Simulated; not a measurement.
# Cl6K2Ti, r2SCAN: a self-consistent calculation at fixed positions

Program: an electronic-structure code (development build), plane waves with its own PAW datasets. The cell is strained, with displaced atoms. It was generated, and needn't be a real material.

## Input

Lengths are in Å, energies in eV and positions fractional. Keys for the starting density, mixing and convergence are left out.

```yaml
crystal:
  lattice:
    - [0.005224, 5.051326, 5.041235]
    - [5.009643, 0.011789, 5.03467]
    - [5.014768, 5.049887, 0.006664]
  atoms:
    - { symbol: Cl, position: [0.744607, 0.244254, 0.250188] }
    - { symbol: Cl, position: [0.256015, 0.774439, 0.250219] }
    - { symbol: Cl, position: [0.272114, 0.675464, 0.784143] }
    - { symbol: Cl, position: [0.739604, 0.245134, 0.806731] }
    - { symbol: Cl, position: [0.28402, 0.2374, 0.751156] }
    - { symbol: Cl, position: [0.823947, 0.733382, 0.216918] }
    - { symbol: K, position: [0.201569, 0.267664, 0.259539] }
    - { symbol: K, position: [0.734435, 0.773146, 0.770725] }
    - { symbol: Ti, position: [0.014383, 0.970605, 0.995448] }
kpoints:
  mp_grid: { grid: [3, 3, 3], shift: [0.5, 0.0, 0.0] }
magnetization:
  spin_polarized: false
scf:
  occupations: { method: methfessel_paxton, width: 0.1177 }
  lower_state_search: "off"
hamiltonian:
  pseudopotentials: { kind: paw }
  xc: r2scan
basis:
  ecutwfc: 500
```

## Result

- Free energy: -12107.6039 eV per cell, -1345.2893 eV per atom (its zero depends on the PAW datasets)
- Energy extrapolated to zero smearing: -12107.6039 eV per cell
- Valence electrons: 72
- k-points at the start of the run: 14
- Spin: not polarised

Electrons near each atom are the smooth valence density's integral over a sphere (radii in Å: Cl 1.28, K 1.40, Ti 1.40). The spheres may overlap, only waves up to 11 Å⁻¹ are summed, and the values aren't ionic charges.

| Atom | Electrons |
|---|---|
| Cl 1 | 6.17 |
| Cl 2 | 6.18 |
| Cl 3 | 6.18 |
| Cl 4 | 6.20 |
| Cl 5 | 6.17 |
| Cl 6 | 6.29 |
| K 7 | 7.79 |
| K 8 | 7.78 |
| Ti 9 | 10.70 |

Long-wave Fourier components of the smooth valence density, as its integral over the cell times exp(-iG·r), in electrons:

| h k l | d, Å | Re | Im |
|---|---|---|---|
| 1 1 1 | 5.817 | 7.77 | 0.89 |
| 1 0 0 | 5.809 | 11.1 | -1.18 |
| 0 0 1 | 5.806 | 15.0 | -0.15 |
| 0 1 0 | 5.799 | 8.54 | 0.95 |
| 1 0 1 | 5.045 | 6.49 | -4.61 |
| 1 1 0 | 5.035 | 6.81 | 4.27 |
| 0 1 1 | 5.010 | 6.26 | 2.96 |
| 2 1 1 | 3.568 | 11.5 | 8.48 |
| 0 1 -1 | 3.559 | 10.2 | 2.87 |
| 1 1 2 | 3.558 | 11.2 | 2.96 |
| 1 2 1 | 3.551 | 10.3 | -4.05 |
| 1 0 -1 | 3.551 | 10.9 | 7.12 |
| 1 -1 0 | 3.551 | 9.62 | -0.11 |
| 2 1 2 | 3.043 | 10.4 | 1.06 |

This state isn't known to be the ground state.
